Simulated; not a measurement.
# Re, a composed functional: a self-consistent calculation at fixed positions

Program: an electronic-structure code (development build), plane waves with its own PAW datasets. The cell matches entry 1534939 of the Crystallography Open Database, at 0.991 times its volume per atom.

## Input

Lengths are in Å, energies in eV and positions fractional. Keys for the starting density, mixing and convergence are left out.

```yaml
crystal:
  lattice:
    - [0.0, 1.96891026, 1.96891026]
    - [1.96891026, 0.0, 1.96891026]
    - [1.96891026, 1.96891026, 0.0]
  atoms:
    - { symbol: Re, position: [0.0, 0.0, 0.0] }
kpoints:
  mp_grid: { grid: [8, 8, 8], shift: [0.0, 0.0, 0.0] }
magnetization:
  spin_polarized: false
scf:
  occupations: { method: fermi_dirac }
  lower_state_search: "off"
hamiltonian:
  pseudopotentials: { kind: paw }
  xc:
    exchange: { pbe: { weight: 1.0, kappa: 0.484, mu: 0.121 } }
    correlation: pbe
basis:
  ecutwfc: 420
```

## Result

- Free energy: -10713.2582 eV per cell, -10713.2582 eV per atom (its zero depends on the PAW datasets)
- Energy extrapolated to zero smearing: -10713.2412 eV per cell
- Valence electrons: 15
- k-points at the start of the run: 29
- Spin: not polarised

Electrons near each atom are the smooth valence density's integral over a sphere (radii in Å: Re 1.40). The spheres may overlap, only waves up to 11 Å⁻¹ are summed, and the values aren't ionic charges.

| Atom | Electrons |
|---|---|
| Re 1 | 13.84 |

Long-wave Fourier components of the smooth valence density, as its integral over the cell times exp(-iG·r), in electrons:

| h k l | d, Å | Re | Im |
|---|---|---|---|
| 0 1 0 | 2.273 | 5.62 | 0.00 |
| 1 0 0 | 2.273 | 5.62 | 0.00 |
| 0 0 1 | 2.273 | 5.62 | 0.00 |
| 1 1 1 | 2.273 | 5.62 | 0.00 |
| 0 1 1 | 1.969 | 4.35 | 0.00 |
| 1 0 1 | 1.969 | 4.35 | 0.00 |
| 1 1 0 | 1.969 | 4.35 | 0.00 |
| 1 -1 0 | 1.392 | 1.83 | 0.00 |
| 0 1 -1 | 1.392 | 1.83 | 0.00 |
| 1 0 -1 | 1.392 | 1.83 | 0.00 |
| 1 1 2 | 1.392 | 1.83 | 0.00 |
| 1 2 1 | 1.392 | 1.83 | 0.00 |
| 2 1 1 | 1.392 | 1.83 | 0.00 |
| 0 2 1 | 1.187 | 0.88 | 0.00 |

This state isn't known to be the ground state.
